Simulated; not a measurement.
# Na2N4P2, PBE: a self-consistent calculation at fixed positions

Program: an electronic-structure code (development build), plane waves with its own PAW datasets. The cell is disordered. It was generated, and needn't be a real material.

## Input

Lengths are in Å, energies in eV and positions fractional. Keys for the starting density, mixing and convergence are left out.

```yaml
crystal:
  lattice:
    - [4.14617, 0.673557, -0.80185]
    - [-0.148941, 5.124272, -0.354246]
    - [0.266882, 0.135808, 4.09211]
  atoms:
    - { symbol: Na, position: [0.633757, 0.791827, 0.357569] }
    - { symbol: Na, position: [0.189361, 0.408281, 0.28299] }
    - { symbol: "N", position: [0.021009, 0.748137, 0.915034] }
    - { symbol: "N", position: [0.4054, 0.74659, 0.825737] }
    - { symbol: "N", position: [0.049077, 0.991411, 0.214254] }
    - { symbol: "N", position: [0.437875, 0.414, 0.815204] }
    - { symbol: P, position: [0.678416, 0.071674, 0.87732] }
    - { symbol: P, position: [0.136392, 0.069976, 0.7008] }
kpoints:
  mp_grid: { grid: [4, 4, 5], shift: [0.0, 0.5, 0.0] }
magnetization:
  spin_polarized: false
scf:
  occupations: { method: fermi_dirac }
  lower_state_search: "off"
hamiltonian:
  pseudopotentials: { kind: paw }
  xc: pbe
basis:
  ecutwfc: 420
```

## Result

- Free energy: -6009.9005 eV per cell, -751.2376 eV per atom (its zero depends on the PAW datasets)
- Energy extrapolated to zero smearing: -6009.8654 eV per cell
- Valence electrons: 48
- k-points at the start of the run: 40
- Spin: not polarised

Electrons near each atom are the smooth valence density's integral over a sphere (radii in Å: Na 1.40, N 1.02, P 1.39). The spheres may overlap, only waves up to 11 Å⁻¹ are summed, and the values aren't ionic charges.

| Atom | Electrons |
|---|---|
| Na 1 | 8.72 |
| Na 2 | 8.64 |
| N 3 | 4.79 |
| N 4 | 4.86 |
| N 5 | 4.84 |
| N 6 | 4.75 |
| P 7 | 5.40 |
| P 8 | 5.27 |

Long-wave Fourier components of the smooth valence density, as the integral over the cell of the density times exp(-iG·r), in electrons:

| h k l | d, Å | Re | Im |
|---|---|---|---|
| 0 1 0 | 5.085 | 2.12 | 6.90 |
| 1 0 0 | 4.205 | -0.93 | -6.52 |
| 0 0 1 | 4.073 | 2.81 | -2.95 |
| 1 1 0 | 3.487 | -3.25 | 3.72 |
| 0 1 -1 | 3.212 | 0.21 | -0.62 |
| 0 1 1 | 3.147 | 0.08 | 0.90 |
| 1 0 -1 | 3.109 | 2.59 | 3.02 |
| 1 -1 0 | 3.041 | 9.43 | 10.5 |
| 1 1 -1 | 2.805 | 7.64 | -5.75 |
| 1 0 1 | 2.771 | 2.21 | -7.16 |
| 0 2 0 | 2.543 | -2.96 | 9.73 |
| 1 -1 -1 | 2.523 | -11.2 | -0.54 |
| 1 1 1 | 2.516 | 5.79 | 13.9 |
| 1 -1 1 | 2.358 | 5.90 | -10.3 |

This state isn't known to be the ground state.
